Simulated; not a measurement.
# CuFeNi2, r2SCAN: a self-consistent calculation at fixed positions

Program: an electronic-structure code (development build), plane waves with its own PAW datasets. The cell is a known structure type with other elements put in, at an estimated volume. It was generated, and needn't be a real material.

## Input

Lengths are in Å, energies in eV and positions fractional. Keys for the starting density, mixing and convergence are left out.

```yaml
crystal:
  lattice:
    - [0.808646, -3.079079, 0.0]
    - [0.0, 1.645722, -2.725119]
    - [5.457809, 3.079079, 0.0]
  atoms:
    - { symbol: Cu, position: [0.0, 0.0, 0.0] }
    - { symbol: Fe, position: [0.5, 0.5, 0.5] }
    - { symbol: Ni, position: [0.1111, 0.8889, 0.3333] }
    - { symbol: Ni, position: [0.8889, 0.1111, 0.6667] }
kpoints:
  mp_grid: { grid: [7, 7, 3], shift: [0.0, 0.0, 0.5] }
magnetization:
  spin_polarized: false
scf:
  occupations: { method: fermi_dirac }
  lower_state_search: "off"
hamiltonian:
  pseudopotentials: { kind: paw }
  xc: r2scan
basis:
  ecutwfc: 500
```

## Result

- Free energy: -22800.8682 eV per cell, -5700.2170 eV per atom (its zero depends on the PAW datasets)
- Energy extrapolated to zero smearing: -22800.7840 eV per cell
- Valence electrons: 71
- k-points at the start of the run: 44
- Spin: not polarised

Electrons near each atom are the smooth valence density's integral over a sphere (radii in Å: Cu 1.40, Fe 1.40, Ni 1.38). The spheres may overlap, only waves up to 11 Å⁻¹ are summed, and the values aren't ionic charges.

| Atom | Electrons |
|---|---|
| Cu 1 | 19.09 |
| Fe 2 | 17.16 |
| Ni 3 | 18.66 |
| Ni 4 | 18.66 |

Long-wave Fourier components of the smooth valence density, as its integral over the cell times exp(-iG·r), in electrons:

| h k l | d, Å | Re | Im |
|---|---|---|---|
| 0 0 1 | 5.991 | -13.6 | 0.00 |
| 0 0 2 | 2.995 | 12.5 | 0.00 |
| 0 1 0 | 2.725 | 22.9 | 0.00 |
| 1 0 0 | 2.725 | 22.9 | 0.00 |
| 1 -1 -1 | 2.725 | 22.9 | 0.00 |
| 0 1 1 | 2.636 | 28.6 | 0.00 |
| 1 0 -1 | 2.636 | 28.6 | 0.00 |
| 1 -1 0 | 2.636 | 28.6 | 0.00 |
| 0 1 -1 | 2.350 | 0.20 | 0.00 |
| 1 0 1 | 2.350 | 0.20 | 0.00 |
| 1 -1 -2 | 2.350 | 0.20 | 0.00 |
| 0 1 2 | 2.188 | -18.0 | 0.00 |
| 1 0 -2 | 2.188 | -18.0 | 0.00 |
| 1 -1 1 | 2.188 | -18.0 | 0.00 |

This state isn't known to be the ground state.
